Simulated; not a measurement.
# Mg2RhCu3, PBE: a self-consistent calculation at fixed positions

Program: an electronic-structure code (development build), plane waves with its own PAW datasets. The cell is a crystal's, with a point defect. It was generated, and needn't be a real material.

## Input

Lengths are in Å, energies in eV and positions fractional. Keys for the starting density, mixing and convergence are left out.

```yaml
crystal:
  lattice:
    - [-0.026794, 3.35234, 3.312492]
    - [3.37352, -0.066514, 3.352211]
    - [3.38192, 3.40046, -0.074915]
  atoms:
    - { symbol: Mg, position: [0.351902, 0.394603, 0.403378] }
    - { symbol: Mg, position: [0.619435, 0.695415, 0.568711] }
    - { symbol: Rh, position: [0.936826, 0.045626, 0.000147] }
    - { symbol: Cu, position: [0.48112, 0.9988, 0.071192] }
    - { symbol: Cu, position: [0.99775, 0.044068, 0.470955] }
    - { symbol: Cu, position: [0.992337, 0.480343, 0.953385] }
kpoints:
  mp_grid: { grid: [5, 5, 5], shift: [0.0, 0.5, 0.5] }
magnetization:
  spin_polarized: false
scf:
  occupations: { method: fermi_dirac, width: 0.0686 }
  lower_state_search: "off"
hamiltonian:
  pseudopotentials: { kind: paw }
  xc: pbe
basis:
  ecutwfc: 420
```

## Result

- Free energy: -30124.1610 eV per cell, -5020.6935 eV per atom (its zero depends on the PAW datasets)
- Energy extrapolated to zero smearing: -30124.1368 eV per cell
- Valence electrons: 94
- k-points at the start of the run: 63
- Spin: not polarised

Electrons near each atom are the smooth valence density's integral over a sphere (radii in Å: Mg 1.40, Rh 1.40, Cu 1.40). The spheres may overlap, only waves up to 11 Å⁻¹ are summed, and the values aren't ionic charges.

| Atom | Electrons |
|---|---|
| Mg 1 | 9.27 |
| Mg 2 | 9.32 |
| Rh 3 | 17.01 |
| Cu 4 | 19.50 |
| Cu 5 | 19.22 |
| Cu 6 | 19.35 |

Long-wave Fourier components of the smooth valence density, as its integral over the cell times exp(-iG·r), in electrons:

| h k l | d, Å | Re | Im |
|---|---|---|---|
| 0 0 1 | 3.965 | 13.3 | -6.52 |
| 0 1 0 | 3.951 | 19.2 | -7.34 |
| 1 0 0 | 3.890 | 17.5 | 3.11 |
| 1 1 1 | 3.849 | -22.3 | -0.55 |
| 1 0 1 | 3.408 | -1.10 | 12.3 |
| 0 1 1 | 3.391 | -2.54 | -15.0 |
| 1 1 0 | 3.368 | -6.94 | -6.62 |
| 0 1 -1 | 2.437 | 6.34 | 7.06 |
| 1 -1 0 | 2.411 | 5.05 | 13.3 |
| 1 0 -1 | 2.402 | 8.81 | -4.58 |
| 1 1 2 | 2.397 | -9.39 | 2.54 |
| 1 2 1 | 2.377 | -16.9 | 18.9 |
| 2 1 1 | 2.356 | -16.7 | -3.75 |
| 1 -1 1 | 2.073 | -36.9 | -4.30 |

This state isn't known to be the ground state.
